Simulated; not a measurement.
# Mo10B4Si2, r2SCAN: a self-consistent calculation at fixed positions

Program: an electronic-structure code (development build), plane waves with its own PAW datasets. The cell is strained, with displaced atoms. It was generated, and needn't be a real material.

## Input

Lengths are in Å, energies in eV and positions fractional. Keys for the starting density, mixing and convergence are left out.

```yaml
crystal:
  lattice:
    - [-0.001055, 5.970235, 0.00274]
    - [5.99354, -0.001055, -0.008036]
    - [3.00363, 2.982071, -5.504366]
  atoms:
    - { symbol: Mo, position: [0.80287, 0.304896, 0.720859] }
    - { symbol: Mo, position: [0.302008, 0.472983, 0.723795] }
    - { symbol: Mo, position: [0.477312, 0.983598, 0.714309] }
    - { symbol: Mo, position: [0.973245, 0.802119, 0.721463] }
    - { symbol: Mo, position: [0.69553, 0.522658, 0.275129] }
    - { symbol: Mo, position: [0.195705, 0.702698, 0.278069] }
    - { symbol: Mo, position: [0.022628, 0.193464, 0.282091] }
    - { symbol: Mo, position: [0.520544, 0.030336, 0.277892] }
    - { symbol: Mo, position: [0.99094, 0.995132, 0.004364] }
    - { symbol: Mo, position: [0.494263, 0.497317, 0.001633] }
    - { symbol: B, position: [0.87046, 0.364274, 0.006442] }
    - { symbol: B, position: [0.376592, 0.126614, 0.99407] }
    - { symbol: B, position: [0.122938, 0.621892, 0.002693] }
    - { symbol: B, position: [0.627155, 0.871527, 0.004945] }
    - { symbol: Si, position: [0.249628, 0.247303, 0.505593] }
    - { symbol: Si, position: [0.74202, 0.747105, 0.505113] }
kpoints:
  mp_grid: { grid: [4, 4, 3], shift: [0.0, 0.5, 0.5] }
magnetization:
  spin_polarized: false
scf:
  occupations: { method: fermi_dirac }
  lower_state_search: "off"
hamiltonian:
  pseudopotentials: { kind: paw }
  xc: r2scan
basis:
  ecutwfc: 500
```

## Result

- Free energy: -51586.9848 eV per cell, -3224.1865 eV per atom (its zero depends on the PAW datasets)
- Energy extrapolated to zero smearing: -51586.8222 eV per cell
- Valence electrons: 160
- k-points at the start of the run: 24
- Spin: not polarised

Electrons near each atom are the smooth valence density's integral over a sphere (radii in Å: Mo 1.40, B 1.15, Si 1.40). The spheres may overlap, only waves up to 11 Å⁻¹ are summed, and the values aren't ionic charges.

| Atom | Electrons |
|---|---|
| Mo 1 | 12.96 |
| Mo 2 | 12.97 |
| Mo 3 | 12.94 |
| Mo 4 | 12.94 |
| Mo 5 | 12.98 |
| Mo 6 | 12.93 |
| Mo 7 | 12.95 |
| Mo 8 | 12.99 |
| Mo 9 | 13.21 |
| Mo 10 | 13.19 |
| B 11 | 3.19 |
| B 12 | 3.18 |
| B 13 | 3.16 |
| B 14 | 3.17 |
| Si 15 | 4.23 |
| Si 16 | 4.20 |

Long-wave Fourier components of the smooth valence density, as its integral over the cell times exp(-iG·r), in electrons:

| h k l | d, Å | Re | Im |
|---|---|---|---|
| 0 0 1 | 5.502 | 10.2 | -0.46 |
| 0 1 1 | 5.269 | -0.49 | -0.31 |
| 0 1 0 | 5.257 | 0.48 | -0.99 |
| 1 0 0 | 5.250 | -0.18 | 0.46 |
| 1 0 1 | 5.246 | 0.00 | 0.34 |
| 1 -1 0 | 4.231 | -0.78 | -1.09 |
| 1 1 1 | 4.229 | -1.31 | 0.02 |
| 1 -1 -1 | 3.358 | 15.2 | 0.45 |
| 1 1 2 | 3.355 | 13.8 | 1.10 |
| 1 1 0 | 3.351 | 14.5 | 1.62 |
| 1 -1 1 | 3.350 | 14.3 | 0.54 |
| 0 1 2 | 3.132 | 0.67 | 0.12 |
| 1 0 -1 | 3.126 | 0.22 | 0.38 |
| 0 1 -1 | 3.125 | -1.07 | 0.91 |

This state isn't known to be the ground state.
